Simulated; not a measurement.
# Rb4H4, RPBE: a self-consistent calculation at fixed positions

Program: an electronic-structure code (development build), plane waves with its own PAW datasets. The cell is strained, with displaced atoms. It was generated, and needn't be a real material.

## Input

Lengths are in Å, energies in eV and positions fractional. Keys for the starting density, mixing and convergence are left out.

```yaml
crystal:
  lattice:
    - [-2.978616, 5.908783, 2.951081]
    - [2.968019, -2.967376, 5.917535]
    - [2.966397, 2.951777, -0.006989]
  atoms:
    - { symbol: Rb, position: [0.06872, 0.044436, 0.962043] }
    - { symbol: Rb, position: [0.985369, 0.484278, 0.424127] }
    - { symbol: Rb, position: [0.439611, 0.721902, 0.866998] }
    - { symbol: Rb, position: [0.50556, 0.278534, 0.310093] }
    - { symbol: H, position: [0.20611, 0.396708, 0.875956] }
    - { symbol: H, position: [0.281445, 0.882152, 0.337642] }
    - { symbol: H, position: [0.776472, 0.150696, 0.608777] }
    - { symbol: H, position: [0.752169, 0.598622, 0.182373] }
kpoints:
  mp_grid: { grid: [3, 3, 5], shift: [0.5, 0.0, 0.5] }
magnetization:
  spin_polarized: false
scf:
  occupations: { method: fermi_dirac }
  lower_state_search: "off"
hamiltonian:
  pseudopotentials: { kind: paw }
  xc: rpbe
basis:
  ecutwfc: 420
```

## Result

- Free energy: -13160.3803 eV per cell, -1645.0475 eV per atom (its zero depends on the PAW datasets)
- Energy extrapolated to zero smearing: -13160.3803 eV per cell
- Valence electrons: 40
- k-points at the start of the run: 23
- Spin: not polarised

Electrons near each atom are the smooth valence density's integral over a sphere (radii in Å: Rb 1.40, H 0.66). The spheres may overlap, only waves up to 11 Å⁻¹ are summed, and the values aren't ionic charges.

| Atom | Electrons |
|---|---|
| Rb 1 | 7.48 |
| Rb 2 | 7.51 |
| Rb 3 | 7.49 |
| Rb 4 | 7.48 |
| H 5 | 0.65 |
| H 6 | 0.64 |
| H 7 | 0.61 |
| H 8 | 0.63 |

Long-wave Fourier components of the smooth valence density, as its integral over the cell times exp(-iG·r), in electrons:

| h k l | d, Å | Re | Im |
|---|---|---|---|
| 0 1 0 | 7.141 | -3.25 | -2.96 |
| 1 0 0 | 6.839 | 0.14 | -4.80 |
| 1 -1 0 | 5.443 | -1.13 | -0.76 |
| 1 1 0 | 4.553 | 3.14 | -5.07 |
| 0 0 1 | 4.008 | 1.92 | -2.73 |
| 1 0 1 | 3.995 | 1.39 | -4.23 |
| 0 1 1 | 3.574 | 1.02 | 7.87 |
| 0 2 0 | 3.570 | 0.19 | -1.59 |
| 1 -1 1 | 3.567 | -0.62 | 6.55 |
| 1 -2 0 | 3.423 | 15.4 | 1.49 |
| 0 1 -1 | 3.422 | 12.8 | 0.78 |
| 2 0 0 | 3.420 | 12.7 | 0.37 |
| 1 1 1 | 3.411 | 13.1 | -2.47 |
| 2 -1 0 | 3.321 | 1.82 | -1.52 |

This state isn't known to be the ground state.
